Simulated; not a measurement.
# Sb4Ti4, PBE: a self-consistent calculation at fixed positions

Program: an electronic-structure code (development build), plane waves with its own PAW datasets. The cell is a known structure type with other elements put in, then strained and with its atoms displaced. It was generated, and needn't be a real material.

## Input

Lengths are in Å, energies in eV and positions fractional. Keys for the starting density, mixing and convergence are left out.

```yaml
crystal:
  lattice:
    - [1.979907, 3.515719, 0.092111]
    - [-1.907084, 3.473675, 0.014405]
    - [0.261858, 0.207238, 12.861531]
  atoms:
    - { symbol: Sb, position: [0.972791, 0.028148, 0.016242] }
    - { symbol: Sb, position: [0.991649, 0.005133, 0.495416] }
    - { symbol: Sb, position: [0.298677, 0.362793, 0.741206] }
    - { symbol: Sb, position: [0.626161, 0.657589, 0.254184] }
    - { symbol: Ti, position: [0.30042, 0.379106, 0.147391] }
    - { symbol: Ti, position: [0.753825, 0.701281, 0.628979] }
    - { symbol: Ti, position: [0.308925, 0.306327, 0.381237] }
    - { symbol: Ti, position: [0.634275, 0.625364, 0.894831] }
kpoints:
  mp_grid: { grid: [5, 5, 2], shift: [0.5, 0.5, 0.5] }
magnetization:
  spin_polarized: false
scf:
  occupations: { method: fermi_dirac }
  lower_state_search: "off"
hamiltonian:
  pseudopotentials: { kind: paw }
  xc: pbe
basis:
  ecutwfc: 420
```

## Result

- Free energy: -35938.0751 eV per cell, -4492.2594 eV per atom (its zero depends on the PAW datasets)
- Energy extrapolated to zero smearing: -35937.9468 eV per cell
- Valence electrons: 108
- k-points at the start of the run: 25
- Spin: not polarised

Electrons near each atom are the smooth valence density's integral over a sphere (radii in Å: Sb 1.40, Ti 1.40). The spheres may overlap, only waves up to 11 Å⁻¹ are summed, and the values aren't ionic charges.

| Atom | Electrons |
|---|---|
| Sb 1 | 13.37 |
| Sb 2 | 13.42 |
| Sb 3 | 13.36 |
| Sb 4 | 13.43 |
| Ti 5 | 10.98 |
| Ti 6 | 11.04 |
| Ti 7 | 10.95 |
| Ti 8 | 10.75 |

Long-wave Fourier components of the smooth valence density, as its integral over the cell times exp(-iG·r), in electrons:

| h k l | d, Å | Re | Im |
|---|---|---|---|
| 0 0 1 | 12.849 | -1.64 | -3.54 |
| 0 0 2 | 6.425 | -0.28 | -2.61 |
| 0 0 3 | 4.283 | 2.70 | -0.34 |
| 1 1 0 | 3.493 | -5.27 | 1.31 |
| 1 0 0 | 3.424 | -0.78 | -1.33 |
| 1 1 1 | 3.397 | 5.56 | -8.24 |
| 0 1 0 | 3.366 | -8.84 | -1.05 |
| 1 0 1 | 3.351 | -7.60 | 5.13 |
| 1 1 -1 | 3.345 | 9.61 | -1.35 |
| 0 1 -1 | 3.272 | -0.92 | 1.07 |
| 1 0 -1 | 3.268 | 0.50 | -1.94 |
| 0 1 1 | 3.240 | -6.81 | -0.69 |
| 0 0 4 | 3.212 | 8.32 | 8.20 |
| 1 1 2 | 3.109 | 33.7 | 1.46 |

This state isn't known to be the ground state.
